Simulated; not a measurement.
# Sn2Mn6N2, PBE: a self-consistent calculation at fixed positions

Program: an electronic-structure code (development build), plane waves with its own PAW datasets. The cell is strained, with displaced atoms. It was generated, and needn't be a real material.

## Input

Lengths are in Å, energies in eV and positions fractional. Keys for the starting density, mixing and convergence are left out.

```yaml
crystal:
  lattice:
    - [8.020112, 0.035198, -0.194524]
    - [0.017599, 4.114414, 0.009504]
    - [-0.097262, 0.009504, 4.001112]
  atoms:
    - { symbol: Sn, position: [0.996041, 0.978563, 0.014297] }
    - { symbol: Sn, position: [0.503717, 0.999469, 0.047147] }
    - { symbol: Mn, position: [0.995818, 0.498845, 0.477755] }
    - { symbol: Mn, position: [0.498068, 0.511855, 0.495072] }
    - { symbol: Mn, position: [0.251045, 0.008956, 0.505492] }
    - { symbol: Mn, position: [0.750703, 0.979299, 0.47512] }
    - { symbol: Mn, position: [0.259075, 0.501685, 0.977762] }
    - { symbol: Mn, position: [0.742913, 0.489069, 0.989659] }
    - { symbol: "N", position: [0.246691, 0.497206, 0.489714] }
    - { symbol: "N", position: [0.752207, 0.484235, 0.513476] }
kpoints:
  mp_grid: { grid: [3, 5, 5], shift: [0.0, 0.0, 0.0] }
magnetization:
  spin_polarized: false
scf:
  occupations: { method: fermi_dirac }
  lower_state_search: "off"
hamiltonian:
  pseudopotentials: { kind: paw }
  xc: pbe
basis:
  ecutwfc: 420
```

## Result

- Free energy: -36208.5511 eV per cell, -3620.8551 eV per atom (its zero depends on the PAW datasets)
- Energy extrapolated to zero smearing: -36208.2627 eV per cell
- Valence electrons: 128
- k-points at the start of the run: 38
- Spin: not polarised

Electrons near each atom are the smooth valence density's integral over a sphere (radii in Å: Sn 1.40, Mn 1.40, N 1.02). The spheres may overlap, only waves up to 11 Å⁻¹ are summed, and the values aren't ionic charges.

| Atom | Electrons |
|---|---|
| Sn 1 | 12.35 |
| Sn 2 | 12.42 |
| Mn 3 | 14.82 |
| Mn 4 | 14.79 |
| Mn 5 | 14.69 |
| Mn 6 | 14.76 |
| Mn 7 | 14.79 |
| Mn 8 | 14.85 |
| N 9 | 4.98 |
| N 10 | 4.99 |

Long-wave Fourier components of the smooth valence density, as its integral over the cell times exp(-iG·r), in electrons:

| h k l | d, Å | Re | Im |
|---|---|---|---|
| 1 0 0 | 8.013 | -1.32 | 0.83 |
| 0 1 0 | 4.114 | -12.0 | 1.97 |
| 2 0 0 | 4.006 | -11.8 | 1.48 |
| 0 0 1 | 3.998 | -12.2 | -4.82 |
| 1 1 0 | 3.673 | -0.06 | 0.58 |
| 1 0 -1 | 3.649 | -3.46 | 0.00 |
| 1 -1 0 | 3.647 | 1.89 | -0.07 |
| 1 0 1 | 3.510 | 1.82 | 1.00 |
| 2 0 -1 | 2.901 | 1.68 | 5.02 |
| 2 1 0 | 2.883 | 1.48 | 1.23 |
| 0 1 1 | 2.874 | 1.87 | -5.23 |
| 0 1 -1 | 2.860 | 1.03 | 4.07 |
| 2 -1 0 | 2.858 | 1.70 | -2.75 |
| 2 0 1 | 2.764 | 1.16 | -6.14 |

This state isn't known to be the ground state.
